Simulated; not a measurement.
# CsHgCl2Br, a composed functional: a self-consistent calculation at fixed positions

Program: an electronic-structure code (development build), plane waves with its own PAW datasets. The cell is a crystal's, with a point defect. It was generated, and needn't be a real material.

## Input

Lengths are in Å, energies in eV and positions fractional. Keys for the starting density, mixing and convergence are left out.

```yaml
crystal:
  lattice:
    - [5.430976, -0.01902, -0.001561]
    - [-0.01902, 5.420485, 0.005356]
    - [-0.001561, 0.005356, 5.441652]
  atoms:
    - { symbol: Cs, position: [0.988398, 0.996756, 0.020857] }
    - { symbol: Hg, position: [0.488767, 0.497368, 0.506942] }
    - { symbol: Cl, position: [0.978058, 0.500987, 0.501118] }
    - { symbol: Cl, position: [0.504744, 0.997483, 0.489159] }
    - { symbol: Br, position: [0.501452, 0.514551, 0.003605] }
kpoints:
  mp_grid: { grid: [4, 4, 4], shift: [0.0, 0.0, 0.5] }
magnetization:
  spin_polarized: false
scf:
  occupations: { method: fermi_dirac }
  lower_state_search: "off"
hamiltonian:
  pseudopotentials: { kind: paw }
  xc: { exchange: { b88: 0.74, rpw86: 0.26 }, correlation: lda }
basis:
  ecutwfc: 420
```

## Result

- Free energy: -24780.9943 eV per cell, -4956.1989 eV per atom (its zero depends on the PAW datasets)
- Energy extrapolated to zero smearing: -24780.9843 eV per cell
- Valence electrons: 50
- k-points at the start of the run: 32
- Spin: not polarised

Electrons near each atom are the smooth valence density's integral over a sphere (radii in Å: Cs 1.40, Hg 1.40, Cl 1.28, Br 1.40). The spheres may overlap, only waves up to 11 Å⁻¹ are summed, and the values aren't ionic charges.

| Atom | Electrons |
|---|---|
| Cs 1 | 6.69 |
| Hg 2 | 18.43 |
| Cl 3 | 6.21 |
| Cl 4 | 6.21 |
| Br 5 | 6.12 |

Long-wave Fourier components of the smooth valence density, as its integral over the cell times exp(-iG·r), in electrons:

| h k l | d, Å | Re | Im |
|---|---|---|---|
| 0 0 1 | 5.442 | -16.9 | -0.54 |
| 1 0 0 | 5.431 | -16.2 | 0.27 |
| 0 1 0 | 5.420 | -16.1 | 0.47 |
| 1 -1 0 | 3.850 | 13.9 | 0.91 |
| 1 0 -1 | 3.845 | 14.8 | 1.39 |
| 0 1 1 | 3.844 | 15.0 | -0.88 |
| 1 0 1 | 3.843 | 15.0 | -0.17 |
| 0 1 -1 | 3.837 | 14.9 | 2.09 |
| 1 1 0 | 3.823 | 13.8 | 0.73 |
| 1 -1 -1 | 3.146 | 0.99 | -0.20 |
| 1 -1 1 | 3.140 | 0.99 | 0.40 |
| 1 1 1 | 3.130 | 0.96 | -0.40 |
| 1 1 -1 | 3.127 | 0.96 | -0.99 |
| 0 0 2 | 2.721 | 22.2 | -1.37 |

This state isn't known to be the ground state.
